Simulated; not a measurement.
# P2O8Cs4Na2, r2SCAN: a self-consistent calculation at fixed positions

Program: an electronic-structure code (development build), plane waves with its own PAW datasets. The cell is a known structure type with other elements put in, then strained and with its atoms displaced. It was generated, and needn't be a real material.

## Input

Lengths are in Å, energies in eV and positions fractional. Keys for the starting density, mixing and convergence are left out.

```yaml
crystal:
  lattice:
    - [8.130505, 0.093391, -0.039785]
    - [0.069462, 6.547976, 0.36626]
    - [-0.30529, 0.356895, 6.159265]
  atoms:
    - { symbol: P, position: [0.246321, 0.244067, 0.298534] }
    - { symbol: P, position: [0.746516, 0.760825, 0.734212] }
    - { symbol: O, position: [0.431253, 0.247652, 0.296441] }
    - { symbol: O, position: [0.550411, 0.754955, 0.68456] }
    - { symbol: Cs, position: [0.520221, 0.237272, 0.805009] }
    - { symbol: Cs, position: [0.497571, 0.742717, 0.198018] }
    - { symbol: O, position: [0.188227, 0.253052, 0.546218] }
    - { symbol: O, position: [0.839694, 0.724222, 0.452608] }
    - { symbol: Na, position: [0.03013, 0.244888, 0.87303] }
    - { symbol: Na, position: [0.97595, 0.767214, 0.139433] }
    - { symbol: O, position: [0.825592, 0.529316, 0.84532] }
    - { symbol: O, position: [0.174597, 0.024759, 0.131315] }
    - { symbol: O, position: [0.17019, 0.472995, 0.14464] }
    - { symbol: O, position: [0.828811, 0.955078, 0.834504] }
    - { symbol: Cs, position: [0.812194, 0.24799, 0.360615] }
    - { symbol: Cs, position: [0.200589, 0.745704, 0.659472] }
kpoints:
  mp_grid: { grid: [3, 3, 3], shift: [0.0, 0.0, 0.0] }
magnetization:
  spin_polarized: false
scf:
  occupations: { method: fermi_dirac }
  lower_state_search: "off"
hamiltonian:
  pseudopotentials: { kind: paw }
  xc: r2scan
basis:
  ecutwfc: 500
```

## Result

- Free energy: -31799.6952 eV per cell, -1987.4809 eV per atom (its zero depends on the PAW datasets)
- Energy extrapolated to zero smearing: -31799.6952 eV per cell
- Valence electrons: 112
- k-points at the start of the run: 14
- Spin: not polarised

Electrons near each atom are the smooth valence density's integral over a sphere (radii in Å: P 1.39, O 0.95, Cs 1.40, Na 1.40). The spheres may overlap, only waves up to 11 Å⁻¹ are summed, and the values aren't ionic charges.

| Atom | Electrons |
|---|---|
| P 1 | 7.35 |
| P 2 | 7.07 |
| O 3 | 5.90 |
| O 4 | 5.78 |
| Cs 5 | 6.70 |
| Cs 6 | 6.69 |
| O 7 | 5.76 |
| O 8 | 5.57 |
| Na 9 | 8.30 |
| Na 10 | 8.35 |
| O 11 | 5.70 |
| O 12 | 5.57 |
| O 13 | 5.66 |
| O 14 | 5.77 |
| Cs 15 | 6.68 |
| Cs 16 | 6.69 |

Long-wave Fourier components of the smooth valence density, as its integral over the cell times exp(-iG·r), in electrons:

| h k l | d, Å | Re | Im |
|---|---|---|---|
| 1 0 0 | 8.116 | 12.4 | -0.82 |
| 0 1 0 | 6.514 | 0.69 | 0.81 |
| 0 0 1 | 6.128 | 4.52 | 0.69 |
| 1 1 0 | 5.151 | -15.1 | -0.10 |
| 1 0 -1 | 5.029 | 21.8 | -0.09 |
| 1 -1 0 | 5.012 | 15.0 | -0.93 |
| 1 0 1 | 4.763 | -3.87 | -1.35 |
| 0 1 1 | 4.742 | -1.91 | 0.90 |
| 0 1 -1 | 4.229 | 4.40 | -0.64 |
| 1 -1 -1 | 4.136 | 7.22 | 1.18 |
| 2 0 0 | 4.058 | 0.86 | 0.71 |
| 1 1 1 | 4.053 | 11.5 | -0.32 |
| 1 1 -1 | 3.841 | -4.70 | -0.10 |
| 1 -1 1 | 3.665 | -10.8 | -1.14 |

This state isn't known to be the ground state.
